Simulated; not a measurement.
# S8Mo8, r2SCAN: a self-consistent calculation at fixed positions

Program: an electronic-structure code (development build), plane waves with its own PAW datasets. The cell is a known structure type with other elements put in, at an estimated volume. It was generated, and needn't be a real material.

## Input

Lengths are in Å, energies in eV and positions fractional. Keys for the starting density, mixing and convergence are left out.

```yaml
crystal:
  lattice:
    - [4.843511, 4.484622, 0.0]
    - [4.843511, -4.484622, 0.0]
    - [1.901823, 0.0, -8.459692]
  atoms:
    - { symbol: S, position: [0.538, 0.462, 0.25] }
    - { symbol: S, position: [0.462, 0.538, 0.75] }
    - { symbol: Mo, position: [0.5362, 0.764, 0.13] }
    - { symbol: Mo, position: [0.236, 0.4638, 0.37] }
    - { symbol: Mo, position: [0.4638, 0.236, 0.87] }
    - { symbol: Mo, position: [0.764, 0.5362, 0.63] }
    - { symbol: S, position: [0.0508, 0.9492, 0.25] }
    - { symbol: S, position: [0.9492, 0.0508, 0.75] }
    - { symbol: S, position: [0.4905, 0.9015, 0.3343] }
    - { symbol: S, position: [0.0985, 0.5095, 0.1657] }
    - { symbol: S, position: [0.5095, 0.0985, 0.6657] }
    - { symbol: S, position: [0.9015, 0.4905, 0.8343] }
    - { symbol: Mo, position: [0.2007, 0.7959, 0.4334] }
    - { symbol: Mo, position: [0.2041, 0.7993, 0.0666] }
    - { symbol: Mo, position: [0.7993, 0.2041, 0.5666] }
    - { symbol: Mo, position: [0.7959, 0.2007, 0.9334] }
kpoints:
  mp_grid: { grid: [3, 3, 2], shift: [0.5, 0.5, 0.0] }
magnetization:
  spin_polarized: false
scf:
  occupations: { method: methfessel_paxton, width: 0.1542 }
  lower_state_search: "off"
hamiltonian:
  pseudopotentials: { kind: paw }
  xc: r2scan
basis:
  ecutwfc: 500
```

## Result

- Free energy: -46973.7504 eV per cell, -2935.8594 eV per atom (its zero depends on the PAW datasets)
- Energy extrapolated to zero smearing: -46973.7530 eV per cell
- Valence electrons: 160
- k-points at the start of the run: 8
- Spin: not polarised

Electrons near each atom are the smooth valence density's integral over a sphere (radii in Å: S 1.32, Mo 1.40). The spheres may overlap, only waves up to 11 Å⁻¹ are summed, and the values aren't ionic charges.

| Atom | Electrons |
|---|---|
| S 1 | 5.95 |
| S 2 | 5.95 |
| Mo 3 | 13.28 |
| Mo 4 | 13.28 |
| Mo 5 | 13.28 |
| Mo 6 | 13.28 |
| S 7 | 5.92 |
| S 8 | 5.92 |
| S 9 | 5.94 |
| S 10 | 5.94 |
| S 11 | 5.94 |
| S 12 | 5.94 |
| Mo 13 | 13.29 |
| Mo 14 | 13.29 |
| Mo 15 | 13.29 |
| Mo 16 | 13.29 |

Long-wave Fourier components of the smooth valence density, as its integral over the cell times exp(-iG·r), in electrons:

| h k l | d, Å | Re | Im |
|---|---|---|---|
| 0 1 0 | 6.506 | -9.34 | 0.00 |
| 1 0 0 | 6.506 | -9.34 | 0.00 |
| 0 1 1 | 5.580 | 45.7 | 0.00 |
| 1 0 1 | 5.580 | -45.7 | 0.00 |
| 0 1 -1 | 4.818 | -26.6 | 0.00 |
| 1 0 -1 | 4.818 | 26.6 | 0.00 |
| 1 1 0 | 4.726 | 33.4 | 0.00 |
| 1 -1 0 | 4.485 | -29.3 | 0.00 |
| 0 0 2 | 4.230 | -0.02 | 0.00 |
| 1 -1 1 | 3.962 | 18.1 | 0.00 |
| 1 -1 -1 | 3.962 | -18.1 | 0.00 |
| 0 1 2 | 3.820 | 28.9 | 0.00 |
| 1 0 2 | 3.820 | 28.9 | 0.00 |
| 1 1 2 | 3.564 | -11.1 | 0.00 |

This state isn't known to be the ground state.
